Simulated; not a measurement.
# YP, a composed functional: a self-consistent calculation at fixed positions

Program: an electronic-structure code (development build), plane waves with its own PAW datasets. The cell is a known structure type with other elements put in, then strained and with its atoms displaced. It was generated, and needn't be a real material.

## Input

Lengths are in Å, energies in eV and positions fractional. Keys for the starting density, mixing and convergence are left out.

```yaml
crystal:
  lattice:
    - [0.041379, 2.962407, 2.824098]
    - [3.028493, -0.007062, 2.872538]
    - [3.033155, 3.015511, -0.011725]
  atoms:
    - { symbol: "Y", position: [0.013483, 0.985397, 0.972679] }
    - { symbol: P, position: [0.450475, 0.49352, 0.600441] }
kpoints:
  mp_grid: { grid: [5, 5, 5], shift: [0.5, 0.5, 0.0] }
magnetization:
  spin_polarized: false
scf:
  occupations: { method: fermi_dirac }
  lower_state_search: "off"
hamiltonian:
  pseudopotentials: { kind: paw }
  xc: { exchange: slater, correlation: pbe }
basis:
  ecutwfc: 420
```

## Result

- Free energy: -4414.9377 eV per cell, -2207.4688 eV per atom (its zero depends on the PAW datasets)
- Energy extrapolated to zero smearing: -4414.9375 eV per cell
- Valence electrons: 16
- k-points at the start of the run: 63
- Spin: not polarised

Electrons near each atom are the smooth valence density's integral over a sphere (radii in Å: Y 1.40, P 1.39). The spheres may overlap, only waves up to 11 Å⁻¹ are summed, and the values aren't ionic charges.

| Atom | Electrons |
|---|---|
| Y 1 | 8.83 |
| P 2 | 4.46 |

Long-wave Fourier components of the smooth valence density, as its integral over the cell times exp(-iG·r), in electrons:

| h k l | d, Å | Re | Im |
|---|---|---|---|
| 0 0 1 | 3.432 | 4.03 | 2.46 |
| 0 1 0 | 3.427 | 3.61 | 0.45 |
| 1 1 1 | 3.413 | 3.63 | 1.72 |
| 1 0 0 | 3.351 | 3.71 | -1.21 |
| 0 1 1 | 3.010 | 6.47 | 0.33 |
| 1 0 1 | 2.992 | 6.85 | -0.12 |
| 1 1 0 | 2.854 | 6.33 | 0.59 |
| 1 1 2 | 2.139 | 3.32 | 0.72 |
| 1 -1 0 | 2.106 | 3.47 | -0.43 |
| 0 1 -1 | 2.087 | 3.38 | 0.01 |
| 1 2 1 | 2.084 | 3.29 | 0.73 |
| 1 0 -1 | 2.058 | 3.09 | -0.46 |
| 2 1 1 | 2.044 | 3.28 | 0.30 |
| 1 2 2 | 1.815 | 2.11 | 1.00 |

This state isn't known to be the ground state.
